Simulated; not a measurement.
# HoBaFe2O5, RPBE +U: a self-consistent calculation at fixed positions

Program: an electronic-structure code (development build), plane waves with its own PAW datasets. The cell is a slab in vacuum. It was generated, and needn't be a real material.

## Input

Lengths are in Å, energies in eV and positions fractional. Keys for the starting density, mixing and convergence are left out.

```yaml
crystal:
  lattice:
    - [3.977079, 0.0, 0.0]
    - [0.150425, -7.646716, 0.0]
    - [0.0, 0.0, 13.589563]
  atoms:
    - { symbol: Ho, position: [0.00171, 0.517294, 0.071866], spin: 4.0 }
    - { symbol: Ba, position: [0.008645, 0.992841, 0.079531] }
    - { symbol: Fe, position: [0.461877, 0.248175, 0.220181], spin: 4.0 }
    - { symbol: Fe, position: [0.520989, 0.738556, 0.2176], spin: 4.0 }
    - { symbol: O, position: [0.478241, 0.001309, 0.224257] }
    - { symbol: O, position: [0.51046, 0.309199, 0.071347] }
    - { symbol: O, position: [0.435131, 0.688092, 0.088039] }
    - { symbol: O, position: [0.00879, 0.309704, 0.220869] }
    - { symbol: O, position: [0.033431, 0.665043, 0.213492] }
kpoints:
  mp_grid: { grid: [5, 3, 1], shift: [0.5, 0.5, 0.0] }
magnetization:
  spin_polarized: true
scf:
  occupations: { method: gaussian, width: 0.1374 }
hamiltonian:
  pseudopotentials: { kind: paw }
  xc: rpbe
  hubbard:
    projectors: all-electron-ortho-atomic
    sites:
      - { species: Fe, l: d, u: 2.85, j: 0.97 }
      - { species: Ho, l: f, u: 6.71, j: 0.68 }
basis:
  ecutwfc: 420
```

## Result

- Free energy: -29107.6485 eV per cell, -3234.1832 eV per atom (its zero depends on the PAW datasets)
- Energy extrapolated to zero smearing: -29107.6444 eV per cell
- Valence electrons: 93
- k-points at the start of the run: 8
- Spin: collinear
- Total spin moment of the cell: about 3.0 μB

Electrons near each atom are the smooth valence density's integral over a sphere (radii in Å: Ho 1.40, Ba 1.40, Fe 1.40, O 0.95). The spheres may overlap, only waves up to 11 Å⁻¹ are summed, and the values aren't ionic charges. The spin moments are the program's own, from other spheres that don't overlap.

| Atom | Electrons | Spin moment, μB |
|---|---|---|
| Ho 1 | 18.75 | 3.94 |
| Ba 2 | 7.36 | 0.00 |
| Fe 3 | 15.62 | -3.48 |
| Fe 4 | 15.75 | 2.99 |
| O 5 | 5.63 | -0.18 |
| O 6 | 5.57 | -0.16 |
| O 7 | 5.71 | 0.04 |
| O 8 | 5.60 | -0.27 |
| O 9 | 5.63 | 0.09 |

Long-wave Fourier components of the smooth valence density, as its integral over the cell times exp(-iG·r), in electrons:

| h k l | d, Å | Re | Im |
|---|---|---|---|
| 0 0 1 | 13.590 | 46.3 | -67.5 |
| 0 1 0 | 7.647 | -15.4 | 1.94 |
| 0 0 2 | 6.795 | -21.3 | -48.8 |
| 0 1 1 | 6.664 | -13.0 | 8.67 |
| 0 1 -1 | 6.664 | -15.1 | -4.41 |
| 0 1 2 | 5.079 | -6.52 | 13.1 |
| 0 1 -2 | 5.079 | -12.4 | -11.0 |
| 0 0 3 | 4.530 | -18.8 | 2.74 |
| 1 0 0 | 3.976 | -9.12 | -5.65 |
| 0 1 3 | 3.897 | 0.39 | 12.2 |
| 0 1 -3 | 3.897 | -5.52 | -16.2 |
| 0 2 0 | 3.823 | -13.7 | -6.24 |
| 1 0 1 | 3.816 | 1.20 | 12.2 |
| 1 0 -1 | 3.816 | 10.1 | -17.1 |

This state isn't known to be the ground state. An open f shell has many self-consistent states, and a run often ends in a higher one.
